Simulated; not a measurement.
# Sc3InN, a composed functional: a self-consistent calculation at fixed positions

Program: an electronic-structure code (development build), plane waves with its own PAW datasets. The cell is a known structure type with other elements put in, then strained and with its atoms displaced. It was generated, and needn't be a real material.

## Input

Lengths are in Å, energies in eV and positions fractional. Keys for the starting density, mixing and convergence are left out.

```yaml
crystal:
  lattice:
    - [4.3213, 0.015541, 0.028976]
    - [0.015541, 4.373133, -0.008774]
    - [0.028976, -0.008774, 4.415469]
  atoms:
    - { symbol: Sc, position: [0.514038, 0.489972, 0.992634] }
    - { symbol: Sc, position: [0.991998, 0.485653, 0.495893] }
    - { symbol: Sc, position: [0.509078, 0.990319, 0.513561] }
    - { symbol: In, position: [0.998984, 0.007505, 0.991754] }
    - { symbol: "N", position: [0.49674, 0.497953, 0.505514] }
kpoints:
  mp_grid: { grid: [4, 4, 4], shift: [0.5, 0.0, 0.0] }
magnetization:
  spin_polarized: false
scf:
  occupations: { method: fermi_dirac, width: 0.0365 }
  lower_state_search: "off"
hamiltonian:
  pseudopotentials: { kind: paw }
  xc: { exchange: r2scan, correlation: pbesol }
basis:
  ecutwfc: 500
```

## Result

- Free energy: -12445.0296 eV per cell, -2489.0059 eV per atom (its zero depends on the PAW datasets)
- Energy extrapolated to zero smearing: -12445.0245 eV per cell
- Valence electrons: 51
- k-points at the start of the run: 32
- Spin: not polarised

Electrons near each atom are the smooth valence density's integral over a sphere (radii in Å: Sc 1.40, In 1.40, N 1.02). The spheres may overlap, only waves up to 11 Å⁻¹ are summed, and the values aren't ionic charges.

| Atom | Electrons |
|---|---|
| Sc 1 | 9.76 |
| Sc 2 | 9.81 |
| Sc 3 | 9.78 |
| In 4 | 11.77 |
| N 5 | 5.06 |

Long-wave Fourier components of the smooth valence density, as its integral over the cell times exp(-iG·r), in electrons:

| h k l | d, Å | Re | Im |
|---|---|---|---|
| 0 0 1 | 4.415 | -2.50 | 1.55 |
| 0 1 0 | 4.373 | -2.48 | -1.29 |
| 1 0 0 | 4.321 | -2.46 | 1.58 |
| 0 1 -1 | 3.113 | 4.99 | -1.24 |
| 1 0 1 | 3.109 | 4.90 | -0.74 |
| 0 1 1 | 3.101 | 4.95 | 0.15 |
| 1 1 0 | 3.085 | 4.97 | -1.30 |
| 1 0 -1 | 3.068 | 4.94 | 0.73 |
| 1 -1 0 | 3.063 | 4.84 | 0.49 |
| 1 1 1 | 2.537 | 19.4 | 0.65 |
| 1 -1 1 | 2.531 | 19.3 | -0.98 |
| 1 1 -1 | 2.521 | 19.3 | -0.08 |
| 1 -1 -1 | 2.502 | 19.1 | -1.69 |
| 0 0 2 | 2.208 | 21.7 | 0.26 |

This state isn't known to be the ground state.
